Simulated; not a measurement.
# I2PH2, HSE06: a self-consistent calculation at fixed positions

Program: an electronic-structure code (development build), plane waves with its own PAW datasets. The cell is a known structure type with other elements put in, then strained and with its atoms displaced. It was generated, and needn't be a real material.

## Input

Lengths are in Å, energies in eV and positions fractional. Keys for the starting density, mixing and convergence are left out.

```yaml
crystal:
  lattice:
    - [-3.911177, -0.046193, 2.514239]
    - [3.832995, -0.082194, 2.393785]
    - [-0.071273, 6.581735, 2.277195]
  atoms:
    - { symbol: I, position: [0.116521, 0.115753, 0.271833] }
    - { symbol: I, position: [0.370165, 0.383574, 0.739998] }
    - { symbol: P, position: [0.996172, 0.99547, 0.991382] }
    - { symbol: H, position: [0.765502, 0.977432, 0.007819] }
    - { symbol: H, position: [0.981597, 0.756025, 0.004271] }
kpoints:
  mp_grid: { grid: [3, 3, 2], shift: [0, 0, 0] }
magnetization:
  spin_polarized: false
scf:
  occupations: { method: fermi_dirac, width: 0.0746 }
hamiltonian:
  pseudopotentials: { kind: paw }
  xc: hse06
basis:
  ecutwfc: 420
```

## Result

The hybrid ran on the mesh above. Its free energy and density were then corrected to a 5×5×3 mesh, by adding the change that a PBE run showed between the two meshes.

- Free energy: -15813.8303 eV per cell, -3162.7661 eV per atom (its zero depends on the PAW datasets)
- Valence electrons: 41
- k-points at the start of the run: 10
- Spin: not polarised

Electrons near each atom are the smooth valence density's integral over a sphere (radii in Å: I 1.40, P 1.39, H 0.66). The spheres may overlap, only waves up to 11 Å⁻¹ are summed, and the values aren't ionic charges.

| Atom | Electrons |
|---|---|
| I 1 | 15.32 |
| I 2 | 15.31 |
| P 3 | 6.41 |
| H 4 | 1.14 |
| H 5 | 1.12 |

Long-wave Fourier components of the smooth valence density, as its integral over the cell times exp(-iG·r), in electrons:

| h k l | d, Å | Re | Im |
|---|---|---|---|
| 0 0 1 | 6.639 | 2.74 | 0.21 |
| 1 0 0 | 4.052 | 4.43 | -16.5 |
| 1 0 1 | 3.961 | 3.59 | -14.7 |
| 0 1 0 | 3.958 | 3.60 | -15.4 |
| 1 -1 0 | 3.870 | 27.2 | 0.94 |
| 0 1 1 | 3.849 | 2.79 | -15.2 |
| 1 -1 1 | 3.359 | -0.58 | 0.08 |
| 1 -1 -1 | 3.328 | 1.32 | -0.20 |
| 0 0 2 | 3.319 | -17.9 | 1.78 |
| 1 0 -1 | 3.109 | 1.30 | 17.0 |
| 0 1 -1 | 3.078 | 1.86 | 17.5 |
| 1 0 2 | 2.989 | 2.96 | 17.6 |
| 0 1 2 | 2.929 | 3.42 | 16.7 |
| 1 -1 2 | 2.533 | -15.2 | 0.69 |

This state isn't known to be the ground state.
